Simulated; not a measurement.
# Zn2SrSb2Al, LDA with spin-orbit coupling: a self-consistent calculation at fixed positions

Program: an electronic-structure code (development build), plane waves with its own PAW datasets. The cell is a crystal's, with a point defect. It was generated, and needn't be a real material.

## Input

Lengths are in Å, energies in eV and positions fractional. Keys for the starting density, mixing and convergence are left out.

```yaml
crystal:
  lattice:
    - [2.383418, 4.123174, 0.00078]
    - [-2.381999, 4.122355, -0.000383]
    - [0.001995, 0.000393, 8.170097]
  atoms:
    - { symbol: Zn, position: [0.279548, 0.343149, 0.631338] }
    - { symbol: Zn, position: [0.673055, 0.672462, 0.385983] }
    - { symbol: Sr, position: [0.022035, 0.971073, 0.995891] }
    - { symbol: Sb, position: [0.336842, 0.363592, 0.286313] }
    - { symbol: Sb, position: [0.690316, 0.662255, 0.727169] }
    - { symbol: Al, position: [0.979561, 0.026125, 0.463932] }
kpoints:
  mp_grid: { grid: [4, 4, 3], shift: [0.5, 0.5, 0.5] }
magnetization:
  noncollinear: true
  spin_orbit: true
scf:
  occupations: { method: fermi_dirac }
hamiltonian:
  pseudopotentials: { kind: paw_fr }
  xc: lda
basis:
  ecutwfc: 420
```

## Result

- Free energy: -23127.4010 eV per cell, -3854.5668 eV per atom (its zero depends on the PAW datasets)
- Energy extrapolated to zero smearing: -23127.3596 eV per cell
- Valence electrons: 67
- k-points at the start of the run: 24
- Spin: spinor wavefunctions, with every site's spin moment under 0.01 μB

Electrons near each atom are the smooth valence density's integral over a sphere (radii in Å: Zn 1.40, Sr 1.40, Sb 1.40, Al 1.40). The spheres may overlap, only waves up to 11 Å⁻¹ are summed, and the values aren't ionic charges.

| Atom | Electrons |
|---|---|
| Zn 1 | 11.21 |
| Zn 2 | 11.27 |
| Sr 3 | 7.95 |
| Sb 4 | 13.14 |
| Sb 5 | 13.18 |
| Al 6 | 1.85 |

Long-wave Fourier components of the smooth valence density, as its integral over the cell times exp(-iG·r), in electrons:

| h k l | d, Å | Re | Im |
|---|---|---|---|
| 0 0 1 | 8.170 | -15.0 | 0.80 |
| 1 0 0 | 4.127 | -8.79 | -0.80 |
| 0 1 0 | 4.125 | -15.7 | 2.50 |
| 1 1 0 | 4.123 | -15.1 | 0.65 |
| 0 0 2 | 4.085 | -12.8 | 2.54 |
| 1 0 1 | 3.684 | 4.89 | 2.72 |
| 0 1 -1 | 3.683 | 19.0 | 0.49 |
| 1 0 -1 | 3.683 | 16.8 | -3.27 |
| 0 1 1 | 3.682 | 8.42 | 1.01 |
| 1 1 1 | 3.681 | 22.7 | -3.92 |
| 1 1 -1 | 3.680 | 6.83 | 5.24 |
| 1 0 2 | 2.904 | 1.49 | -2.98 |
| 0 1 -2 | 2.903 | 23.1 | 1.17 |
| 1 0 -2 | 2.902 | 21.2 | 2.98 |

This state isn't known to be the ground state.
